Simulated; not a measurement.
# CaAuBi, a composed functional: a self-consistent calculation at fixed positions

Program: an electronic-structure code (development build), plane waves with its own PAW datasets. The cell matches entry 1510599 of the Crystallography Open Database, at 1.025 times its volume per atom.

## Input

Lengths are in Å, energies in eV and positions fractional. Keys for the starting density, mixing and convergence are left out.

```yaml
crystal:
  lattice:
    - [0.0, 3.454178, 3.454178]
    - [3.454178, 0.0, 3.454178]
    - [3.454178, 3.454178, 0.0]
  atoms:
    - { symbol: Ca, position: [0.0, 0.0, 0.0] }
    - { symbol: Au, position: [0.25, 0.25, 0.25] }
    - { symbol: Bi, position: [0.5, 0.5, 0.5] }
kpoints:
  mp_grid: { grid: [5, 5, 5], shift: [0.0, 0.0, 0.0] }
magnetization:
  spin_polarized: false
scf:
  occupations: { method: fermi_dirac, width: 0.0532 }
  lower_state_search: "off"
hamiltonian:
  pseudopotentials: { kind: paw }
  xc: { exchange: { rpw86: 0.38, b88: 0.62 }, correlation: pbe }
basis:
  ecutwfc: 420
```

## Result

- Free energy: -27491.0023 eV per cell, -9163.6674 eV per atom (its zero depends on the PAW datasets)
- Energy extrapolated to zero smearing: -27490.9985 eV per cell
- Valence electrons: 44
- k-points at the start of the run: 10
- Spin: not polarised

Electrons near each atom are the smooth valence density's integral over a sphere (radii in Å: Ca 1.40, Au 1.40, Bi 1.40). The spheres may overlap, only waves up to 11 Å⁻¹ are summed, and the values aren't ionic charges.

| Atom | Electrons |
|---|---|
| Ca 1 | 8.48 |
| Au 2 | 17.90 |
| Bi 3 | 12.90 |

Long-wave Fourier components of the smooth valence density, as the integral over the cell of the density times exp(-iG·r), in electrons:

| h k l | d, Å | Re | Im |
|---|---|---|---|
| 0 0 1 | 3.989 | -3.33 | -14.4 |
| 0 1 0 | 3.989 | -3.33 | -14.4 |
| 1 0 0 | 3.989 | -3.33 | -14.4 |
| 1 1 1 | 3.989 | -3.33 | 14.4 |
| 0 1 1 | 3.454 | 2.22 | 0.00 |
| 1 0 1 | 3.454 | 2.22 | 0.00 |
| 1 1 0 | 3.454 | 2.22 | 0.00 |
| 0 1 -1 | 2.442 | 20.1 | 0.00 |
| 1 0 -1 | 2.442 | 20.1 | 0.00 |
| 1 1 2 | 2.442 | 20.1 | 0.00 |
| 1 2 1 | 2.442 | 20.1 | 0.00 |
| 1 -1 0 | 2.442 | 20.1 | 0.00 |
| 2 1 1 | 2.442 | 20.1 | 0.00 |
| 0 1 2 | 2.083 | -0.86 | 7.44 |

This state isn't known to be the ground state.
